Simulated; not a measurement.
# PdCu2Cl6, r2SCAN: a self-consistent calculation at fixed positions

Program: an electronic-structure code (development build), plane waves with its own PAW datasets. The cell is a known structure type with other elements put in, at an estimated volume. It was generated, and needn't be a real material.

## Input

Lengths are in Å, energies in eV and positions fractional. Keys for the starting density, mixing and convergence are left out.

```yaml
crystal:
  lattice:
    - [0.0, 4.584476, 4.584476]
    - [4.584476, 0.0, 4.584476]
    - [4.584476, 4.584476, 0.0]
  atoms:
    - { symbol: Pd, position: [0.0, 0.0, 0.0] }
    - { symbol: Cu, position: [0.25, 0.25, 0.25] }
    - { symbol: Cu, position: [0.75, 0.75, 0.75] }
    - { symbol: Cl, position: [0.77, 0.23, 0.23] }
    - { symbol: Cl, position: [0.23, 0.77, 0.23] }
    - { symbol: Cl, position: [0.23, 0.77, 0.77] }
    - { symbol: Cl, position: [0.77, 0.23, 0.77] }
    - { symbol: Cl, position: [0.23, 0.23, 0.77] }
    - { symbol: Cl, position: [0.77, 0.77, 0.23] }
kpoints:
  mp_grid: { grid: [4, 4, 4], shift: [0.0, 0.0, 0.0] }
magnetization:
  spin_polarized: false
scf:
  occupations: { method: fermi_dirac }
  lower_state_search: "off"
hamiltonian:
  pseudopotentials: { kind: paw }
  xc: r2scan
basis:
  ecutwfc: 500
```

## Result

- Free energy: -26748.4823 eV per cell, -2972.0536 eV per atom (its zero depends on the PAW datasets)
- Energy extrapolated to zero smearing: -26748.4795 eV per cell
- Valence electrons: 98
- k-points at the start of the run: 8
- Spin: not polarised

Electrons near each atom are the smooth valence density's integral over a sphere (radii in Å: Pd 1.40, Cu 1.40, Cl 1.28). The spheres may overlap, only waves up to 11 Å⁻¹ are summed, and the values aren't ionic charges.

| Atom | Electrons |
|---|---|
| Pd 1 | 18.79 |
| Cu 2 | 17.66 |
| Cu 3 | 17.66 |
| Cl 4 | 6.38 |
| Cl 5 | 6.38 |
| Cl 6 | 6.38 |
| Cl 7 | 6.38 |
| Cl 8 | 6.38 |
| Cl 9 | 6.38 |

Long-wave Fourier components of the smooth valence density, as its integral over the cell times exp(-iG·r), in electrons:

| h k l | d, Å | Re | Im |
|---|---|---|---|
| 0 0 1 | 5.294 | 19.5 | 0.00 |
| 0 1 0 | 5.294 | 19.5 | 0.00 |
| 1 0 0 | 5.294 | 19.5 | 0.00 |
| 1 1 1 | 5.294 | 19.5 | 0.00 |
| 0 1 1 | 4.585 | -8.11 | 0.00 |
| 1 0 1 | 4.585 | -8.11 | 0.00 |
| 1 1 0 | 4.585 | -8.11 | 0.00 |
| 0 1 -1 | 3.242 | 34.7 | 0.00 |
| 1 0 -1 | 3.242 | 34.7 | 0.00 |
| 1 1 2 | 3.242 | 34.7 | 0.00 |
| 1 2 1 | 3.242 | 34.7 | 0.00 |
| 1 -1 0 | 3.242 | 34.7 | 0.00 |
| 2 1 1 | 3.242 | 34.7 | 0.00 |
| 0 1 2 | 2.764 | 10.0 | 0.00 |

This state isn't known to be the ground state.
